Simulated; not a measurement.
# Ba2Mn2S2F2, BLYP: a self-consistent calculation at fixed positions

Program: an electronic-structure code (development build), plane waves with its own PAW datasets. The cell is a known structure type with other elements put in, at an estimated volume. It was generated, and needn't be a real material.

## Input

Lengths are in Å, energies in eV and positions fractional. Keys for the starting density, mixing and convergence are left out.

```yaml
crystal:
  lattice:
    - [4.227379, 0.0, 0.0]
    - [0.0, 4.227379, 0.0]
    - [0.0, 0.0, 9.613404]
  atoms:
    - { symbol: Ba, position: [0.25, 0.25, 0.33343] }
    - { symbol: Ba, position: [0.75, 0.75, 0.66657] }
    - { symbol: Mn, position: [0.25, 0.75, 0.0] }
    - { symbol: Mn, position: [0.75, 0.25, 0.0] }
    - { symbol: S, position: [0.75, 0.75, 0.1444] }
    - { symbol: S, position: [0.25, 0.25, 0.8556] }
    - { symbol: F, position: [0.25, 0.75, 0.5] }
    - { symbol: F, position: [0.75, 0.25, 0.5] }
kpoints:
  mp_grid: { grid: [4, 4, 2], shift: [0.5, 0.5, 0.0] }
magnetization:
  spin_polarized: false
scf:
  occupations: { method: fermi_dirac, width: 0.0683 }
  lower_state_search: "off"
hamiltonian:
  pseudopotentials: { kind: paw }
  xc: blyp
basis:
  ecutwfc: 420
```

## Result

- Free energy: -23192.4790 eV per cell, -2899.0599 eV per atom (its zero depends on the PAW datasets)
- Energy extrapolated to zero smearing: -23192.4254 eV per cell
- Valence electrons: 76
- k-points at the start of the run: 6
- Spin: not polarised

Electrons near each atom are the smooth valence density's integral over a sphere (radii in Å: Ba 1.40, Mn 1.40, S 1.32, F 0.96). The spheres may overlap, only waves up to 11 Å⁻¹ are summed, and the values aren't ionic charges.

| Atom | Electrons |
|---|---|
| Ba 1 | 7.36 |
| Ba 2 | 7.36 |
| Mn 3 | 14.27 |
| Mn 4 | 14.27 |
| S 5 | 5.34 |
| S 6 | 5.34 |
| F 7 | 6.71 |
| F 8 | 6.71 |

Long-wave Fourier components of the smooth valence density, as its integral over the cell times exp(-iG·r), in electrons:

| h k l | d, Å | Re | Im |
|---|---|---|---|
| 0 0 1 | 9.613 | 13.2 | 0.00 |
| 0 0 2 | 4.807 | 30.2 | 0.00 |
| 0 1 1 | 3.870 | -2.82 | 0.00 |
| 0 1 -1 | 3.870 | 2.82 | 0.00 |
| 1 0 1 | 3.870 | -2.82 | 0.00 |
| 1 0 -1 | 3.870 | 2.82 | 0.00 |
| 0 0 3 | 3.204 | 12.4 | 0.00 |
| 0 1 2 | 3.174 | 12.1 | 0.00 |
| 0 1 -2 | 3.174 | -12.1 | 0.00 |
| 1 0 2 | 3.174 | 12.1 | 0.00 |
| 1 0 -2 | 3.174 | -12.1 | 0.00 |
| 1 1 0 | 2.989 | 19.7 | 0.00 |
| 1 -1 0 | 2.989 | -19.7 | 0.00 |
| 1 1 1 | 2.854 | 9.65 | 0.00 |

This state isn't known to be the ground state.
